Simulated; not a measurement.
# Cs3GaF5, PBE: a self-consistent calculation at fixed positions

Program: an electronic-structure code (development build), plane waves with its own PAW datasets. The cell is a crystal's, with a point defect. It was generated, and needn't be a real material.

## Input

Lengths are in Å, energies in eV and positions fractional. Keys for the starting density, mixing and convergence are left out.

```yaml
crystal:
  lattice:
    - [0.045988, 4.775491, 4.760445]
    - [4.658215, 0.070967, 4.735466]
    - [4.690234, 4.78253, 0.038949]
  atoms:
    - { symbol: Cs, position: [0.781462, 0.747261, 0.709766] }
    - { symbol: Cs, position: [0.270484, 0.274601, 0.249116] }
    - { symbol: Cs, position: [0.96179, 0.054495, 0.020235] }
    - { symbol: Ga, position: [0.477201, 0.513636, 0.498866] }
    - { symbol: F, position: [0.310607, 0.676034, 0.715472] }
    - { symbol: F, position: [0.703949, 0.292288, 0.297933] }
    - { symbol: F, position: [0.284159, 0.710762, 0.267799] }
    - { symbol: F, position: [0.706145, 0.694291, 0.293624] }
    - { symbol: F, position: [0.288824, 0.271794, 0.73152] }
kpoints:
  mp_grid: { grid: [4, 4, 4], shift: [0.5, 0.5, 0.5] }
magnetization:
  spin_polarized: false
scf:
  occupations: { method: fermi_dirac }
  lower_state_search: "off"
hamiltonian:
  pseudopotentials: { kind: paw }
  xc: pbe
basis:
  ecutwfc: 420
```

## Result

- Free energy: -24844.4500 eV per cell, -2760.4944 eV per atom (its zero depends on the PAW datasets)
- Energy extrapolated to zero smearing: -24844.3981 eV per cell
- Valence electrons: 75
- k-points at the start of the run: 32
- Spin: not polarised

Electrons near each atom are the smooth valence density's integral over a sphere (radii in Å: Cs 1.40, Ga 1.40, F 0.96). The spheres may overlap, only waves up to 11 Å⁻¹ are summed, and the values aren't ionic charges.

| Atom | Electrons |
|---|---|
| Cs 1 | 6.69 |
| Cs 2 | 6.69 |
| Cs 3 | 6.78 |
| Ga 4 | 12.78 |
| F 5 | 6.74 |
| F 6 | 6.72 |
| F 7 | 6.69 |
| F 8 | 6.69 |
| F 9 | 6.69 |

Long-wave Fourier components of the smooth valence density, as its integral over the cell times exp(-iG·r), in electrons:

| h k l | d, Å | Re | Im |
|---|---|---|---|
| 1 1 1 | 5.495 | -11.3 | -9.12 |
| 0 0 1 | 5.436 | -13.2 | -7.24 |
| 1 0 0 | 5.424 | -13.8 | -6.43 |
| 0 1 0 | 5.386 | -15.8 | 4.48 |
| 1 0 1 | 4.743 | 24.8 | 2.64 |
| 1 1 0 | 4.728 | 13.7 | 2.11 |
| 0 1 1 | 4.651 | 13.9 | -3.31 |
| 2 1 1 | 3.371 | 16.2 | 0.73 |
| 1 1 2 | 3.349 | 15.7 | 0.53 |
| 0 1 -1 | 3.326 | 15.6 | -5.33 |
| 1 2 1 | 3.320 | 6.14 | -4.84 |
| 1 0 -1 | 3.311 | 5.26 | -1.04 |
| 1 -1 0 | 3.293 | 16.7 | 6.14 |
| 2 1 2 | 2.879 | -11.3 | 3.33 |

This state isn't known to be the ground state.
